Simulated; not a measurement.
# B3, PBE: a self-consistent calculation at fixed positions

Program: an electronic-structure code (development build), plane waves with its own PAW datasets. The cell is a known structure type with other elements put in, then strained and with its atoms displaced. It was generated, and needn't be a real material.

## Input

Lengths are in Å, energies in eV and positions fractional. Keys for the starting density, mixing and convergence are left out.

```yaml
crystal:
  lattice:
    - [1.311157, 2.265151, -0.003274]
    - [-1.310208, 2.264603, -0.001052]
    - [-0.002595, -0.002916, 3.063726]
  atoms:
    - { symbol: B, position: [0.993678, 0.026693, 0.009134] }
    - { symbol: B, position: [0.340238, 0.349219, 0.468847] }
    - { symbol: B, position: [0.683921, 0.649754, 0.51243] }
kpoints:
  mp_grid: { grid: [8, 8, 6], shift: [0.5, 0.0, 0.0] }
magnetization:
  spin_polarized: false
scf:
  occupations: { method: fermi_dirac }
  lower_state_search: "off"
hamiltonian:
  pseudopotentials: { kind: paw }
  xc: pbe
basis:
  ecutwfc: 420
```

## Result

- Free energy: -463.2394 eV per cell, -154.4131 eV per atom (its zero depends on the PAW datasets)
- Energy extrapolated to zero smearing: -463.2296 eV per cell
- Valence electrons: 9
- k-points at the start of the run: 192
- Spin: not polarised

Electrons near each atom are the smooth valence density's integral over a sphere (radii in Å: B 1.15). The spheres may overlap, only waves up to 11 Å⁻¹ are summed, and the values aren't ionic charges.

| Atom | Electrons |
|---|---|
| B 1 | 2.69 |
| B 2 | 4.13 |
| B 3 | 4.11 |

Long-wave Fourier components of the smooth valence density, as its integral over the cell times exp(-iG·r), in electrons:

| h k l | d, Å | Re | Im |
|---|---|---|---|
| 0 0 1 | 3.064 | -1.77 | -0.26 |
| 1 0 0 | 2.269 | -0.12 | 0.10 |
| 0 1 0 | 2.268 | -0.39 | -0.13 |
| 1 1 0 | 2.265 | -0.05 | -0.03 |
| 1 0 -1 | 1.826 | 0.72 | -0.03 |
| 0 1 1 | 1.823 | 0.70 | -0.04 |
| 1 1 -1 | 1.823 | 0.51 | -0.05 |
| 0 1 -1 | 1.823 | 0.86 | -0.07 |
| 1 0 1 | 1.821 | 0.55 | 0.00 |
| 1 1 1 | 1.820 | 0.67 | -0.06 |
| 0 0 2 | 1.532 | 0.41 | 0.05 |
| 1 -1 0 | 1.311 | -0.20 | 0.01 |
| 2 1 0 | 1.309 | -0.28 | 0.04 |
| 1 2 0 | 1.308 | -0.22 | 0.02 |

This state isn't known to be the ground state.
